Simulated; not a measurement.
# S4O8, a composed functional: a self-consistent calculation at fixed positions

Program: an electronic-structure code (development build), plane waves with its own PAW datasets. The cell is a known structure type with other elements put in, at an estimated volume. It was generated, and needn't be a real material.

## Input

Lengths are in Å, energies in eV and positions fractional. Keys for the starting density, mixing and convergence are left out.

```yaml
crystal:
  lattice:
    - [3.035431, 0.0, 4.826148]
    - [0.0, 4.817175, 0.0]
    - [-3.087782, 0.0, 4.826148]
  atoms:
    - { symbol: S, position: [0.2389, 0.97981, 0.78756] }
    - { symbol: S, position: [0.7611, 0.47981, 0.71244] }
    - { symbol: S, position: [0.7611, 0.02019, 0.21244] }
    - { symbol: S, position: [0.2389, 0.52019, 0.28756] }
    - { symbol: O, position: [0.1043, 0.2122, 0.1012] }
    - { symbol: O, position: [0.8957, 0.7122, 0.3988] }
    - { symbol: O, position: [0.8957, 0.7878, 0.8988] }
    - { symbol: O, position: [0.1043, 0.2878, 0.6012] }
    - { symbol: O, position: [0.4058, 0.707, 0.896] }
    - { symbol: O, position: [0.5942, 0.207, 0.604] }
    - { symbol: O, position: [0.5942, 0.293, 0.104] }
    - { symbol: O, position: [0.4058, 0.793, 0.396] }
kpoints:
  mp_grid: { grid: [4, 4, 4], shift: [0.0, 0.5, 0.0] }
magnetization:
  spin_polarized: false
scf:
  occupations: { method: fermi_dirac, width: 0.0226 }
  lower_state_search: "off"
hamiltonian:
  pseudopotentials: { kind: paw }
  xc: { exchange: r2scan, correlation: pbe }
basis:
  ecutwfc: 500
```

## Result

- Free energy: -8146.5939 eV per cell, -678.8828 eV per atom (its zero depends on the PAW datasets)
- Energy extrapolated to zero smearing: -8146.5938 eV per cell
- Valence electrons: 72
- k-points at the start of the run: 20
- Spin: not polarised

Electrons near each atom are the smooth valence density's integral over a sphere (radii in Å: S 1.32, O 0.95). The spheres may overlap, only waves up to 11 Å⁻¹ are summed, and the values aren't ionic charges.

| Atom | Electrons |
|---|---|
| S 1 | 5.18 |
| S 2 | 5.18 |
| S 3 | 5.18 |
| S 4 | 5.18 |
| O 5 | 5.52 |
| O 6 | 5.52 |
| O 7 | 5.52 |
| O 8 | 5.52 |
| O 9 | 5.54 |
| O 10 | 5.54 |
| O 11 | 5.54 |
| O 12 | 5.54 |

Long-wave Fourier components of the smooth valence density, as its integral over the cell times exp(-iG·r), in electrons:

| h k l | d, Å | Re | Im |
|---|---|---|---|
| 1 0 0 | 5.158 | 0.28 | 0.00 |
| 0 1 1 | 3.529 | 2.10 | 0.00 |
| 0 1 -1 | 3.529 | 2.10 | 0.00 |
| 1 1 0 | 3.521 | 0.37 | 0.00 |
| 1 -1 0 | 3.521 | -0.37 | 0.00 |
| 1 1 1 | 3.409 | 13.3 | 0.00 |
| 1 -1 1 | 3.409 | 13.3 | 0.00 |
| 1 0 2 | 2.855 | 2.73 | 0.00 |
| 0 0 2 | 2.592 | 2.65 | 0.00 |
| 1 1 -1 | 2.584 | 1.44 | 0.00 |
| 1 -1 -1 | 2.584 | 1.44 | 0.00 |
| 2 0 0 | 2.579 | 3.24 | 0.00 |
| 1 1 2 | 2.456 | -0.50 | 0.00 |
| 1 -1 2 | 2.456 | 0.50 | 0.00 |

This state isn't known to be the ground state.
